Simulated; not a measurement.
# AgO2Fe, PBE with spin-orbit coupling: a self-consistent calculation at fixed positions

Program: an electronic-structure code (development build), plane waves with its own PAW datasets. The cell is strained, with displaced atoms. It was generated, and needn't be a real material.

## Input

Lengths are in Å, energies in eV and positions fractional. Keys for the starting density, mixing and convergence are left out.

```yaml
crystal:
  lattice:
    - [3.049628, 0.019127, -0.007183]
    - [-1.508249, 2.645863, 0.003449]
    - [-1.533939, 0.875239, 6.213036]
  atoms:
    - { symbol: Ag, position: [0.011804, 0.057051, 0.987519] }
    - { symbol: O, position: [0.096572, 0.948387, 0.319132] }
    - { symbol: O, position: [0.798778, 0.155236, 0.670354] }
    - { symbol: Fe, position: [0.48156, 0.438841, 0.535312], spin: 4, spin_axis: [-0.23748, 0.1355, 0.96189] }
kpoints:
  mp_grid: { grid: [7, 7, 3], shift: [0.0, 0.0, 0.5] }
magnetization:
  noncollinear: true
  spin_orbit: true
scf:
  occupations: { method: fermi_dirac }
hamiltonian:
  pseudopotentials: { kind: paw_fr }
  xc: pbe
basis:
  ecutwfc: 420
```

## Result

- Free energy: -13204.9978 eV per cell, -3301.2494 eV per atom (its zero depends on the PAW datasets)
- Energy extrapolated to zero smearing: -13204.9568 eV per cell
- Valence electrons: 47
- k-points at the start of the run: 147
- Spin: spinor wavefunctions
- Total spin moment of the cell: about (0.7, 0.5, 3.7) μB

Electrons near each atom are the smooth valence density's integral over a sphere (radii in Å: Ag 1.40, O 0.95, Fe 1.40). The spheres may overlap, only waves up to 11 Å⁻¹ are summed, and the values aren't ionic charges. The spin moments are the program's own, under a smooth weight round each atom that overlaps its neighbours', so an atom can show some of a neighbour's spin and they needn't add up to the total.

| Atom | Electrons | Spin moment (x, y, z), μB |
|---|---|---|
| Ag 1 | 18.20 | 0.01, 0.01, 0.06 |
| O 2 | 5.56 | 0.07, 0.04, 0.36 |
| O 3 | 5.91 | 0.15, 0.10, 0.82 |
| Fe 4 | 16.58 | 0.55, 0.36, 3.00 |

Long-wave Fourier components of the smooth valence density, as its integral over the cell times exp(-iG·r), in electrons:

| h k l | d, Å | Re | Im |
|---|---|---|---|
| 0 0 1 | 6.209 | -2.19 | 4.26 |
| 0 0 2 | 3.105 | 17.7 | -3.20 |
| 1 0 0 | 2.631 | 5.44 | -0.45 |
| 0 1 0 | 2.629 | 7.01 | -9.98 |
| 1 -1 -1 | 2.606 | 6.48 | 6.99 |
| 1 0 -1 | 2.559 | 23.9 | 2.71 |
| 0 1 1 | 2.554 | 22.0 | -1.76 |
| 1 -1 0 | 2.529 | 20.1 | 0.29 |
| 0 1 -1 | 2.307 | 10.8 | 3.46 |
| 1 0 1 | 2.305 | 12.8 | -3.47 |
| 1 -1 -2 | 2.294 | 14.5 | -0.30 |
| 1 0 -2 | 2.168 | -4.98 | -8.67 |
| 0 1 2 | 2.162 | -6.02 | 0.32 |
| 1 -1 1 | 2.145 | -3.80 | 3.84 |

This state isn't known to be the ground state.
